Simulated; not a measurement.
# N2Bi2F2Ca2, PBE: a self-consistent calculation at fixed positions

Program: an electronic-structure code (development build), plane waves with its own PAW datasets. The cell is a known structure type with other elements put in, then strained and with its atoms displaced. It was generated, and needn't be a real material.

## Input

Lengths are in Å, energies in eV and positions fractional. Keys for the starting density, mixing and convergence are left out.

```yaml
crystal:
  lattice:
    - [2.722627, 2.737689, -0.004167]
    - [2.722201, -2.737263, -0.000274]
    - [0.011261, 0.009872, -13.499872]
  atoms:
    - { symbol: "N", position: [0.216151, 0.209716, 0.98029] }
    - { symbol: "N", position: [0.76768, 0.821997, 0.039862] }
    - { symbol: Bi, position: [0.247125, 0.798859, 0.909215] }
    - { symbol: Bi, position: [0.709416, 0.209507, 0.090506] }
    - { symbol: F, position: [0.217693, 0.225834, 0.482861] }
    - { symbol: F, position: [0.690862, 0.652651, 0.479228] }
    - { symbol: Ca, position: [0.256824, 0.734801, 0.614239] }
    - { symbol: Ca, position: [0.752382, 0.25405, 0.395388] }
kpoints:
  mp_grid: { grid: [5, 5, 2], shift: [0.5, 0.5, 0.5] }
magnetization:
  spin_polarized: false
scf:
  occupations: { method: fermi_dirac }
  lower_state_search: "off"
hamiltonian:
  pseudopotentials: { kind: paw }
  xc: pbe
basis:
  ecutwfc: 420
```

## Result

- Free energy: -30807.2069 eV per cell, -3850.9009 eV per atom (its zero depends on the PAW datasets)
- Energy extrapolated to zero smearing: -30807.1544 eV per cell
- Valence electrons: 74
- k-points at the start of the run: 25
- Spin: not polarised

Electrons near each atom are the smooth valence density's integral over a sphere (radii in Å: N 1.02, Bi 1.40, F 0.96, Ca 1.40). The spheres may overlap, only waves up to 11 Å⁻¹ are summed, and the values aren't ionic charges.

| Atom | Electrons |
|---|---|
| N 1 | 4.98 |
| N 2 | 5.28 |
| Bi 3 | 13.07 |
| Bi 4 | 13.60 |
| F 5 | 6.72 |
| F 6 | 6.76 |
| Ca 7 | 8.27 |
| Ca 8 | 8.75 |

Long-wave Fourier components of the smooth valence density, as its integral over the cell times exp(-iG·r), in electrons:

| h k l | d, Å | Re | Im |
|---|---|---|---|
| 0 0 1 | 13.500 | 5.47 | -1.77 |
| 0 0 2 | 6.750 | 35.7 | 1.81 |
| 0 0 3 | 4.500 | -1.05 | -6.54 |
| 1 0 0 | 3.861 | -2.19 | -0.33 |
| 0 1 0 | 3.860 | 4.67 | -1.62 |
| 1 0 1 | 3.714 | 20.4 | 1.05 |
| 0 1 1 | 3.712 | -6.60 | 1.01 |
| 0 1 -1 | 3.712 | 26.8 | 0.92 |
| 1 0 -1 | 3.710 | -19.4 | -1.61 |
| 0 0 4 | 3.375 | -6.89 | 5.43 |
| 1 0 2 | 3.355 | 5.81 | 2.19 |
| 0 1 2 | 3.351 | 0.94 | -2.73 |
| 0 1 -2 | 3.351 | 2.77 | -1.95 |
| 1 0 -2 | 3.348 | -7.04 | -2.22 |

This state isn't known to be the ground state.
